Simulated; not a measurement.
# SeY, r2SCAN: a self-consistent calculation at fixed positions

Program: an electronic-structure code (development build), plane waves with its own PAW datasets. The cell is a known structure type with other elements put in, then strained and with its atoms displaced. It was generated, and needn't be a real material.

## Input

Lengths are in Å, energies in eV and positions fractional. Keys for the starting density, mixing and convergence are left out.

```yaml
crystal:
  lattice:
    - [0.103015, 2.94139, 2.835092]
    - [2.909735, 0.099061, 2.839045]
    - [2.947367, 2.982976, 0.06143]
  atoms:
    - { symbol: Se, position: [0.514591, 0.448405, 0.475571] }
    - { symbol: "Y", position: [0.986788, 0.969195, 0.039943] }
kpoints:
  mp_grid: { grid: [6, 6, 5], shift: [0.5, 0.5, 0.0] }
magnetization:
  spin_polarized: false
scf:
  occupations: { method: fermi_dirac }
  lower_state_search: "off"
hamiltonian:
  pseudopotentials: { kind: paw }
  xc: r2scan
basis:
  ecutwfc: 500
```

## Result

- Free energy: -9341.6345 eV per cell, -4670.8172 eV per atom (its zero depends on the PAW datasets)
- Energy extrapolated to zero smearing: -9341.6194 eV per cell
- Valence electrons: 27
- k-points at the start of the run: 90
- Spin: not polarised

Electrons near each atom are the smooth valence density's integral over a sphere (radii in Å: Se 1.40, Y 1.40). The spheres may overlap, only waves up to 11 Å⁻¹ are summed, and the values aren't ionic charges.

| Atom | Electrons |
|---|---|
| Se 1 | 15.30 |
| Y 2 | 8.96 |

Long-wave Fourier components of the smooth valence density, as its integral over the cell times exp(-iG·r), in electrons:

| h k l | d, Å | Re | Im |
|---|---|---|---|
| 1 1 1 | 3.408 | -4.94 | -4.33 |
| 0 0 1 | 3.311 | -5.85 | -3.26 |
| 0 1 0 | 3.257 | -5.30 | -2.58 |
| 1 0 0 | 3.251 | -5.76 | 1.54 |
| 1 0 1 | 2.910 | 15.7 | -0.20 |
| 0 1 1 | 2.874 | 14.4 | 4.58 |
| 1 1 0 | 2.805 | 14.8 | 3.72 |
| 1 1 2 | 2.096 | 10.0 | 3.51 |
| 2 1 1 | 2.039 | 10.5 | 2.63 |
| 1 2 1 | 2.030 | 8.80 | 5.79 |
| 0 1 -1 | 2.000 | 10.2 | 2.54 |
| 1 -1 0 | 1.997 | 9.90 | -3.45 |
| 1 0 -1 | 1.986 | 10.1 | -0.98 |
| 2 1 2 | 1.784 | -3.97 | -3.28 |

This state isn't known to be the ground state.
